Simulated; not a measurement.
# ZrSi2, a composed functional: a self-consistent calculation at fixed positions

Program: an electronic-structure code (development build), plane waves with its own PAW datasets. The cell is a crystal's, with a point defect. It was generated, and needn't be a real material.

## Input

Lengths are in Å, energies in eV and positions fractional. Keys for the starting density, mixing and convergence are left out.

```yaml
crystal:
  lattice:
    - [3.827585, -0.041858, -0.062826]
    - [1.968934, -4.997065, -0.013814]
    - [0.062559, 0.013302, -3.801155]
  atoms:
    - { symbol: Zr, position: [0.642087, 0.690665, 0.742658] }
    - { symbol: Si, position: [0.912972, 0.153413, 0.757348] }
    - { symbol: Si, position: [0.086016, 0.821892, 0.257899] }
kpoints:
  mp_grid: { grid: [5, 4, 5], shift: [0.0, 0.0, 0.0] }
magnetization:
  spin_polarized: false
scf:
  occupations: { method: fermi_dirac }
  lower_state_search: "off"
hamiltonian:
  pseudopotentials: { kind: paw }
  xc: { exchange: rpw86, correlation: lyp }
basis:
  ecutwfc: 420
```

## Result

- Free energy: -5518.7184 eV per cell, -1839.5728 eV per atom (its zero depends on the PAW datasets)
- Energy extrapolated to zero smearing: -5518.6928 eV per cell
- Valence electrons: 20
- k-points at the start of the run: 51
- Spin: not polarised

Electrons near each atom are the smooth valence density's integral over a sphere (radii in Å: Zr 1.40, Si 1.40). The spheres may overlap, only waves up to 11 Å⁻¹ are summed, and the values aren't ionic charges.

| Atom | Electrons |
|---|---|
| Zr 1 | 10.00 |
| Si 2 | 3.25 |
| Si 3 | 3.48 |

Long-wave Fourier components of the smooth valence density, as its integral over the cell times exp(-iG·r), in electrons:

| h k l | d, Å | Re | Im |
|---|---|---|---|
| 0 1 0 | 4.975 | -0.66 | 8.53 |
| 0 0 1 | 3.800 | -0.36 | 7.38 |
| 1 1 0 | 3.597 | -0.64 | -5.89 |
| 1 0 0 | 3.544 | -1.67 | 5.39 |
| 0 1 -1 | 3.031 | 3.60 | 1.65 |
| 0 1 1 | 3.009 | -3.41 | -2.37 |
| 1 1 1 | 2.650 | 5.26 | -2.25 |
| 1 0 1 | 2.636 | -4.56 | -3.24 |
| 1 1 -1 | 2.576 | -4.76 | 2.43 |
| 1 0 -1 | 2.550 | 4.53 | 2.79 |
| 1 2 0 | 2.534 | 4.71 | -0.63 |
| 0 2 0 | 2.488 | -4.11 | -3.05 |
| 1 -1 0 | 2.479 | 4.35 | 1.29 |
| 1 2 1 | 2.124 | 0.63 | 3.55 |

This state isn't known to be the ground state.
